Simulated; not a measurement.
# Zr2Br2, PBE: a self-consistent calculation at fixed positions

Program: an electronic-structure code (development build), plane waves with its own PAW datasets. The cell matches entry 4343762 of the Crystallography Open Database, at 0.980 times its volume per atom.

## Input

Lengths are in Å, energies in eV and positions fractional. Keys for the starting density, mixing and convergence are left out.

```yaml
crystal:
  lattice:
    - [3.479608, 0.0, 0.0]
    - [-1.739804, 3.013436, 0.0]
    - [-1.739804, 1.004479, 9.294252]
  atoms:
    - { symbol: Zr, position: [0.2092, 0.7908, 0.6276] }
    - { symbol: Zr, position: [0.7908, 0.2092, 0.3724] }
    - { symbol: Br, position: [0.3917, 0.6083, 0.1751] }
    - { symbol: Br, position: [0.6083, 0.3917, 0.8249] }
kpoints:
  mp_grid: { grid: [6, 6, 2], shift: [0.0, 0.0, 0.5] }
magnetization:
  spin_polarized: false
scf:
  occupations: { method: gaussian, width: 0.089 }
  lower_state_search: "off"
hamiltonian:
  pseudopotentials: { kind: paw }
  xc: pbe
basis:
  ecutwfc: 420
```

## Result

- Free energy: -13937.9922 eV per cell, -3484.4980 eV per atom (its zero depends on the PAW datasets)
- Energy extrapolated to zero smearing: -13937.9902 eV per cell
- Valence electrons: 38
- k-points at the start of the run: 21
- Spin: not polarised

Electrons near each atom are the smooth valence density's integral over a sphere (radii in Å: Zr 1.40, Br 1.40). The spheres may overlap, only waves up to 11 Å⁻¹ are summed, and the values aren't ionic charges.

| Atom | Electrons |
|---|---|
| Zr 1 | 10.00 |
| Zr 2 | 10.00 |
| Br 3 | 6.21 |
| Br 4 | 6.21 |

Long-wave Fourier components of the smooth valence density, as its integral over the cell times exp(-iG·r), in electrons:

| h k l | d, Å | Re | Im |
|---|---|---|---|
| 0 0 1 | 9.294 | -9.58 | 0.00 |
| 0 0 2 | 4.647 | -6.00 | 0.00 |
| 0 0 3 | 3.098 | 2.99 | 0.00 |
| 1 0 0 | 2.996 | -1.38 | 0.00 |
| 0 1 0 | 2.996 | -1.38 | 0.00 |
| 1 -1 -1 | 2.996 | -1.38 | 0.00 |
| 1 0 -1 | 2.945 | -8.85 | 0.00 |
| 0 1 1 | 2.945 | -8.85 | 0.00 |
| 1 -1 0 | 2.945 | -8.85 | 0.00 |
| 0 1 -1 | 2.766 | 1.01 | 0.00 |
| 1 0 1 | 2.766 | 1.01 | 0.00 |
| 1 -1 -2 | 2.766 | 1.01 | 0.00 |
| 0 1 2 | 2.651 | 13.8 | 0.00 |
| 1 0 -2 | 2.651 | 13.8 | 0.00 |

This state isn't known to be the ground state.
